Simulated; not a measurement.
# ZrSrO3, r2SCAN: a self-consistent calculation at fixed positions

Program: an electronic-structure code (development build), plane waves with its own PAW datasets. The cell is strained, with displaced atoms. It was generated, and needn't be a real material.

## Input

Lengths are in Å, energies in eV and positions fractional. Keys for the starting density, mixing and convergence are left out.

```yaml
crystal:
  lattice:
    - [4.103484, 0.009331, -0.024894]
    - [0.009331, 4.153448, -0.012731]
    - [-0.024894, -0.012731, 4.14506]
  atoms:
    - { symbol: Zr, position: [0.990043, 0.98798, 0.990792] }
    - { symbol: Sr, position: [0.498928, 0.508698, 0.50192] }
    - { symbol: O, position: [0.493287, 0.993931, 0.997189] }
    - { symbol: O, position: [0.99679, 0.502008, 0.00568] }
    - { symbol: O, position: [0.994622, 0.002315, 0.492669] }
kpoints:
  mp_grid: { grid: [5, 4, 4], shift: [0.5, 0.5, 0.0] }
magnetization:
  spin_polarized: false
scf:
  occupations: { method: gaussian, width: 0.0816 }
  lower_state_search: "off"
hamiltonian:
  pseudopotentials: { kind: paw }
  xc: r2scan
basis:
  ecutwfc: 500
```

## Result

- Free energy: -9465.7639 eV per cell, -1893.1528 eV per atom (its zero depends on the PAW datasets)
- Energy extrapolated to zero smearing: -9465.7639 eV per cell
- Valence electrons: 40
- k-points at the start of the run: 40
- Spin: not polarised

Electrons near each atom are the smooth valence density's integral over a sphere (radii in Å: Zr 1.40, Sr 1.40, O 0.95). The spheres may overlap, only waves up to 11 Å⁻¹ are summed, and the values aren't ionic charges.

| Atom | Electrons |
|---|---|
| Zr 1 | 10.58 |
| Sr 2 | 7.95 |
| O 3 | 5.79 |
| O 4 | 5.78 |
| O 5 | 5.78 |

Long-wave Fourier components of the smooth valence density, as the integral over the cell of the density times exp(-iG·r), in electrons:

| h k l | d, Å | Re | Im |
|---|---|---|---|
| 0 1 0 | 4.153 | 6.88 | 1.14 |
| 0 0 1 | 4.145 | 6.87 | 0.19 |
| 1 0 0 | 4.103 | 6.84 | 0.51 |
| 0 1 -1 | 2.943 | 5.70 | 0.18 |
| 1 0 -1 | 2.934 | 5.66 | 0.31 |
| 1 1 0 | 2.925 | 5.60 | 0.27 |
| 0 1 1 | 2.925 | 5.59 | 0.80 |
| 1 -1 0 | 2.913 | 5.60 | 0.25 |
| 1 0 1 | 2.899 | 5.55 | -0.04 |
| 1 1 -1 | 2.405 | -10.5 | 0.18 |
| 1 -1 -1 | 2.388 | -10.4 | -0.78 |
| 1 -1 1 | 2.378 | -10.3 | -0.40 |
| 1 1 1 | 2.376 | -10.4 | 0.54 |
| 0 2 0 | 2.077 | 15.6 | 0.30 |

This state isn't known to be the ground state.
